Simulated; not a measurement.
# Al2LaNi2, a composed functional: a self-consistent calculation at fixed positions

Program: an electronic-structure code (development build), plane waves with its own PAW datasets. The cell is a known structure type with other elements put in, then strained and with its atoms displaced. It was generated, and needn't be a real material.

## Input

Lengths are in Å, energies in eV and positions fractional. Keys for the starting density, mixing and convergence are left out.

```yaml
crystal:
  lattice:
    - [0.081041, 4.237797, -0.000348]
    - [4.296327, 0.081041, 0.048246]
    - [2.126775, 2.159865, -5.453656]
  atoms:
    - { symbol: Al, position: [0.741817, 0.304072, 0.502608] }
    - { symbol: Al, position: [0.273601, 0.763288, 0.503179] }
    - { symbol: La, position: [0.028341, 0.01809, 0.973858] }
    - { symbol: Ni, position: [0.435975, 0.465204, 0.2361] }
    - { symbol: Ni, position: [0.602015, 0.587821, 0.778883] }
kpoints:
  mp_grid: { grid: [5, 5, 4], shift: [0.5, 0.5, 0.5] }
magnetization:
  spin_polarized: false
scf:
  occupations: { method: fermi_dirac }
  lower_state_search: "off"
hamiltonian:
  pseudopotentials: { kind: paw }
  xc:
    exchange: { pbe: { weight: 1.0, kappa: 0.614, mu: 0.1741 } }
    correlation: pbesol
basis:
  ecutwfc: 420
```

## Result

- Free energy: -18924.8762 eV per cell, -3784.9752 eV per atom (its zero depends on the PAW datasets)
- Energy extrapolated to zero smearing: -18924.8008 eV per cell
- Valence electrons: 53
- k-points at the start of the run: 50
- Spin: not polarised

Electrons near each atom are the smooth valence density's integral over a sphere (radii in Å: Al 1.40, La 1.40, Ni 1.38). The spheres may overlap, only waves up to 11 Å⁻¹ are summed, and the values aren't ionic charges.

| Atom | Electrons |
|---|---|
| Al 1 | 2.14 |
| Al 2 | 2.12 |
| La 3 | 8.18 |
| Ni 4 | 17.61 |
| Ni 5 | 17.62 |

Long-wave Fourier components of the smooth valence density, as its integral over the cell times exp(-iG·r), in electrons:

| h k l | d, Å | Re | Im |
|---|---|---|---|
| 0 0 1 | 5.477 | 8.36 | 1.15 |
| 0 1 0 | 4.028 | -22.4 | 4.10 |
| 0 1 1 | 3.967 | -8.54 | 3.44 |
| 1 0 1 | 3.951 | -12.2 | 3.00 |
| 1 0 0 | 3.949 | -20.7 | 2.12 |
| 1 1 1 | 3.074 | 25.4 | -7.97 |
| 1 -1 0 | 2.959 | 29.7 | 0.85 |
| 0 1 -1 | 2.813 | 10.0 | -1.78 |
| 1 0 2 | 2.767 | 21.4 | -3.40 |
| 1 0 -1 | 2.764 | 13.2 | -1.87 |
| 0 1 2 | 2.751 | 23.3 | -4.62 |
| 0 0 2 | 2.738 | -21.2 | 3.41 |
| 1 1 0 | 2.699 | 18.9 | -5.56 |
| 1 1 2 | 2.663 | -5.65 | 3.69 |

This state isn't known to be the ground state.
